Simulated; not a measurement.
# Pr2Ti2S2O5, revPBE: a self-consistent calculation at fixed positions

Program: an electronic-structure code (development build), plane waves with its own PAW datasets. The cell is a slab in vacuum. It was generated, and needn't be a real material.

## Input

Lengths are in Å, energies in eV and positions fractional. Keys for the starting density, mixing and convergence are left out.

```yaml
crystal:
  lattice:
    - [3.823643, 0.0, 0.0]
    - [1.768132, 11.609309, 0.0]
    - [0.0, 0.0, 11.940064]
  atoms:
    - { symbol: Pr, position: [0.653614, 0.682948, 0.113095] }
    - { symbol: Pr, position: [0.302057, 0.348739, 0.016381] }
    - { symbol: Ti, position: [0.92873, 0.205323, 0.201251] }
    - { symbol: Ti, position: [0.031533, 0.895108, 0.244943] }
    - { symbol: S, position: [0.736495, 0.453326, 0.169869] }
    - { symbol: S, position: [0.137486, 0.649085, 0.299466] }
    - { symbol: O, position: [0.381643, 0.231854, 0.200778] }
    - { symbol: O, position: [0.893831, 0.214663, 0.049142] }
    - { symbol: O, position: [0.548931, 0.847076, 0.250027] }
    - { symbol: O, position: [0.094169, 0.821389, 0.10401] }
    - { symbol: O, position: [0.977675, 0.041182, 0.233879] }
kpoints:
  mp_grid: { grid: [5, 2, 1], shift: [0.0, 0.0, 0.0] }
magnetization:
  spin_polarized: false
scf:
  occupations: { method: fermi_dirac, width: 0.1022 }
  lower_state_search: "off"
hamiltonian:
  pseudopotentials: { kind: paw }
  xc: revpbe
basis:
  ecutwfc: 420
```

## Result

- Free energy: -23551.9790 eV per cell, -2141.0890 eV per atom (its zero depends on the PAW datasets)
- Energy extrapolated to zero smearing: -23551.4572 eV per cell
- Valence electrons: 92
- k-points at the start of the run: 6
- Spin: not polarised

Electrons near each atom are the smooth valence density's integral over a sphere (radii in Å: Pr 1.40, Ti 1.40, S 1.32, O 0.95). The spheres may overlap, only waves up to 11 Å⁻¹ are summed, and the values aren't ionic charges.

| Atom | Electrons |
|---|---|
| Pr 1 | 10.36 |
| Pr 2 | 10.40 |
| Ti 3 | 11.81 |
| Ti 4 | 11.99 |
| S 5 | 5.26 |
| S 6 | 5.10 |
| O 7 | 5.71 |
| O 8 | 5.66 |
| O 9 | 5.65 |
| O 10 | 5.62 |
| O 11 | 5.78 |

Long-wave Fourier components of the smooth valence density, as its integral over the cell times exp(-iG·r), in electrons:

| h k l | d, Å | Re | Im |
|---|---|---|---|
| 0 0 1 | 11.940 | 38.8 | -65.2 |
| 0 1 0 | 11.609 | 5.04 | -2.60 |
| 0 1 1 | 8.323 | -1.55 | -21.2 |
| 0 1 -1 | 8.323 | -10.7 | 1.85 |
| 0 0 2 | 5.970 | -23.5 | -33.4 |
| 0 2 0 | 5.805 | -24.0 | 7.58 |
| 0 1 2 | 5.309 | -21.9 | -8.28 |
| 0 1 -2 | 5.309 | -15.1 | -9.53 |
| 0 2 1 | 5.220 | -14.3 | 19.1 |
| 0 2 -1 | 5.220 | -18.4 | -8.01 |
| 0 2 2 | 4.162 | -4.20 | 16.2 |
| 0 2 -2 | 4.162 | -2.64 | -12.7 |
| 0 0 3 | 3.980 | -9.79 | 11.5 |
| 0 3 0 | 3.870 | -5.40 | 12.5 |

This state isn't known to be the ground state.
